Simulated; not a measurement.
# Ta5Bi4, PBE0: a self-consistent calculation at fixed positions

Program: an electronic-structure code (development build), plane waves with its own PAW datasets. The cell is a known structure type with other elements put in, then strained and with its atoms displaced. It was generated, and needn't be a real material.

## Input

Lengths are in Å, energies in eV and positions fractional. Keys for the starting density, mixing and convergence are left out.

```yaml
crystal:
  lattice:
    - [-0.015435, 0.010949, 3.697774]
    - [5.349092, -5.430293, 1.81077]
    - [5.249961, 5.315727, -1.855368]
  atoms:
    - { symbol: Ta, position: [0.996927, 0.001729, 0.991422] }
    - { symbol: Ta, position: [0.304434, 0.056099, 0.688814] }
    - { symbol: Ta, position: [0.358651, 0.316622, 0.066518] }
    - { symbol: Ta, position: [0.692785, 0.938754, 0.321515] }
    - { symbol: Ta, position: [0.626895, 0.686858, 0.942408] }
    - { symbol: Bi, position: [0.058494, 0.243732, 0.355749] }
    - { symbol: Bi, position: [0.296662, 0.647617, 0.24601] }
    - { symbol: Bi, position: [0.960332, 0.746851, 0.653219] }
    - { symbol: Bi, position: [0.701286, 0.349845, 0.748299] }
kpoints:
  mp_grid: { grid: [3, 1, 1], shift: [0, 0, 0] }
magnetization:
  spin_polarized: false
scf:
  occupations: { method: fermi_dirac, width: 0.0145 }
hamiltonian:
  pseudopotentials: { kind: paw }
  xc: pbe0
basis:
  ecutwfc: 420
```

## Result

The hybrid ran on the mesh above. Its free energy and density were then corrected to a 5×3×3 mesh, by adding the change that a PBE run showed between the two meshes.

- Free energy: -99239.4181 eV per cell, -11026.6020 eV per atom (its zero depends on the PAW datasets)
- Valence electrons: 125
- k-points at the start of the run: 2
- Spin: not polarised

Electrons near each atom are the smooth valence density's integral over a sphere (radii in Å: Ta 1.40, Bi 1.40). The spheres may overlap, only waves up to 11 Å⁻¹ are summed, and the values aren't ionic charges.

| Atom | Electrons |
|---|---|
| Ta 1 | 11.01 |
| Ta 2 | 11.03 |
| Ta 3 | 10.99 |
| Ta 4 | 10.96 |
| Ta 5 | 11.02 |
| Bi 6 | 13.04 |
| Bi 7 | 13.04 |
| Bi 8 | 13.05 |
| Bi 9 | 13.00 |

Long-wave Fourier components of the smooth valence density, as its integral over the cell times exp(-iG·r), in electrons:

| h k l | d, Å | Re | Im |
|---|---|---|---|
| 0 1 0 | 7.631 | 8.35 | 0.21 |
| 0 0 1 | 7.469 | 7.83 | 0.78 |
| 0 1 -1 | 5.378 | -4.85 | -0.10 |
| 0 1 1 | 5.298 | -5.55 | 1.51 |
| 0 2 0 | 3.815 | -16.2 | -0.80 |
| 0 0 2 | 3.734 | -16.3 | 0.59 |
| 1 0 0 | 3.503 | 4.18 | -1.45 |
| 1 0 -1 | 3.500 | 3.08 | -1.11 |
| 1 1 -1 | 3.491 | 1.30 | -1.43 |
| 1 1 0 | 3.482 | 2.98 | -0.03 |
| 0 2 -1 | 3.418 | 8.32 | -0.64 |
| 0 2 1 | 3.377 | 0.12 | 0.28 |
| 0 1 -2 | 3.374 | 0.85 | -2.81 |
| 0 1 2 | 3.335 | 8.21 | 2.30 |

This state isn't known to be the ground state.
